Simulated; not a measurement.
# In5IrYb, revPBE with spin-orbit coupling: a self-consistent calculation at fixed positions

Program: an electronic-structure code (development build), plane waves with its own PAW datasets. The cell matches entry 7222791 of the Crystallography Open Database, at 1.017 times its volume per atom.

## Input

Lengths are in Å, energies in eV and positions fractional. Keys for the starting density, mixing and convergence are left out.

```yaml
crystal:
  lattice:
    - [4.645186, 0.0, 0.0]
    - [0.0, 4.645186, 0.0]
    - [0.0, 0.0, 7.443097]
  atoms:
    - { symbol: In, position: [0.5, 0.5, 0.0] }
    - { symbol: Ir, position: [0.0, 0.0, 0.5] }
    - { symbol: In, position: [0.5, 0.0, 0.29974] }
    - { symbol: In, position: [0.0, 0.5, 0.29974] }
    - { symbol: In, position: [0.5, 0.0, 0.70026] }
    - { symbol: In, position: [0.0, 0.5, 0.70026] }
    - { symbol: Yb, position: [0.0, 0.0, 0.0] }
kpoints:
  mp_grid: { grid: [4, 4, 3], shift: [0.0, 0.0, 0.5] }
magnetization:
  noncollinear: true
  spin_orbit: true
scf:
  occupations: { method: fermi_dirac }
hamiltonian:
  pseudopotentials: { kind: paw_fr }
  xc: revpbe
basis:
  ecutwfc: 420
```

## Result

- Free energy: -53827.0491 eV per cell, -7689.5784 eV per atom (its zero depends on the PAW datasets)
- Energy extrapolated to zero smearing: -53826.9650 eV per cell
- Valence electrons: 106
- k-points at the start of the run: 12
- Spin: spinor wavefunctions, with every site's spin moment under 0.01 μB

Electrons near each atom are the smooth valence density's integral over a sphere (radii in Å: In 1.40, Ir 1.40, Yb 1.40). The spheres may overlap, only waves up to 11 Å⁻¹ are summed, and the values aren't ionic charges.

| Atom | Electrons |
|---|---|
| In 1 | 11.49 |
| Ir 2 | 16.01 |
| In 3 | 11.54 |
| In 4 | 11.54 |
| In 5 | 11.54 |
| In 6 | 11.54 |
| Yb 7 | 22.05 |

Long-wave Fourier components of the smooth valence density, as the integral over the cell of the density times exp(-iG·r), in electrons:

| h k l | d, Å | Re | Im |
|---|---|---|---|
| 0 0 1 | 7.443 | 4.01 | 0.00 |
| 0 1 0 | 4.645 | 23.5 | 0.00 |
| 1 0 0 | 4.645 | 23.5 | 0.00 |
| 0 1 1 | 3.941 | -2.91 | 0.00 |
| 0 1 -1 | 3.941 | -2.91 | 0.00 |
| 1 0 1 | 3.941 | -2.91 | 0.00 |
| 1 0 -1 | 3.941 | -2.91 | 0.00 |
| 0 0 2 | 3.721 | 10.4 | 0.00 |
| 1 1 0 | 3.285 | 3.59 | 0.00 |
| 1 -1 0 | 3.285 | 3.59 | 0.00 |
| 1 1 1 | 3.005 | 23.2 | 0.00 |
| 1 1 -1 | 3.005 | 23.2 | 0.00 |
| 1 -1 1 | 3.005 | 23.2 | 0.00 |
| 1 -1 -1 | 3.005 | 23.2 | 0.00 |

This state isn't known to be the ground state.
